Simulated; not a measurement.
# Al2AuSe4, LDA: a self-consistent calculation at fixed positions

Program: an electronic-structure code (development build), plane waves with its own PAW datasets. The cell is a known structure type with other elements put in, at an estimated volume. It was generated, and needn't be a real material.

## Input

Lengths are in Å, energies in eV and positions fractional. Keys for the starting density, mixing and convergence are left out.

```yaml
crystal:
  lattice:
    - [0.0, 5.595187, 0.0]
    - [5.595187, 0.0, 0.0]
    - [2.797593, 2.797593, -5.230195]
  atoms:
    - { symbol: Al, position: [0.5, 0.5, 0.0] }
    - { symbol: Au, position: [0.0, 0.0, 0.0] }
    - { symbol: Al, position: [0.75, 0.25, 0.5] }
    - { symbol: Se, position: [0.397, 0.417, 0.726] }
    - { symbol: Se, position: [0.583, 0.123, 0.274] }
    - { symbol: Se, position: [0.877, 0.857, 0.726] }
    - { symbol: Se, position: [0.143, 0.603, 0.274] }
kpoints:
  mp_grid: { grid: [4, 4, 4], shift: [0.0, 0.0, 0.5] }
magnetization:
  spin_polarized: false
scf:
  occupations: { method: fermi_dirac }
  lower_state_search: "off"
hamiltonian:
  pseudopotentials: { kind: paw }
  xc: lda
basis:
  ecutwfc: 420
```

## Result

- Free energy: -35427.2115 eV per cell, -5061.0302 eV per atom (its zero depends on the PAW datasets)
- Energy extrapolated to zero smearing: -35427.1245 eV per cell
- Valence electrons: 89
- k-points at the start of the run: 12
- Spin: not polarised

Electrons near each atom are the smooth valence density's integral over a sphere (radii in Å: Al 1.40, Au 1.40, Se 1.40). The spheres may overlap, only waves up to 11 Å⁻¹ are summed, and the values aren't ionic charges.

| Atom | Electrons |
|---|---|
| Al 1 | 2.54 |
| Au 2 | 17.85 |
| Al 3 | 2.35 |
| Se 4 | 15.14 |
| Se 5 | 15.14 |
| Se 6 | 15.14 |
| Se 7 | 15.14 |

Long-wave Fourier components of the smooth valence density, as its integral over the cell times exp(-iG·r), in electrons:

| h k l | d, Å | Re | Im |
|---|---|---|---|
| 0 0 1 | 5.230 | 7.66 | 0.00 |
| 0 1 0 | 4.934 | 9.65 | 1.07 |
| 1 0 0 | 4.934 | 9.65 | -1.07 |
| 0 1 1 | 4.934 | 9.65 | -1.07 |
| 1 0 1 | 4.934 | 9.65 | 1.07 |
| 1 1 1 | 3.956 | 14.7 | 0.00 |
| 1 -1 0 | 3.956 | 14.7 | 0.00 |
| 1 1 0 | 3.155 | 13.3 | 43.6 |
| 1 1 2 | 3.155 | 13.3 | -43.6 |
| 1 -1 1 | 3.155 | 13.3 | 43.6 |
| 1 -1 -1 | 3.155 | 13.3 | -43.6 |
| 0 1 2 | 2.959 | 15.7 | -1.77 |
| 0 1 -1 | 2.959 | 15.7 | 1.77 |
| 1 0 2 | 2.959 | 15.7 | 1.77 |

This state isn't known to be the ground state.
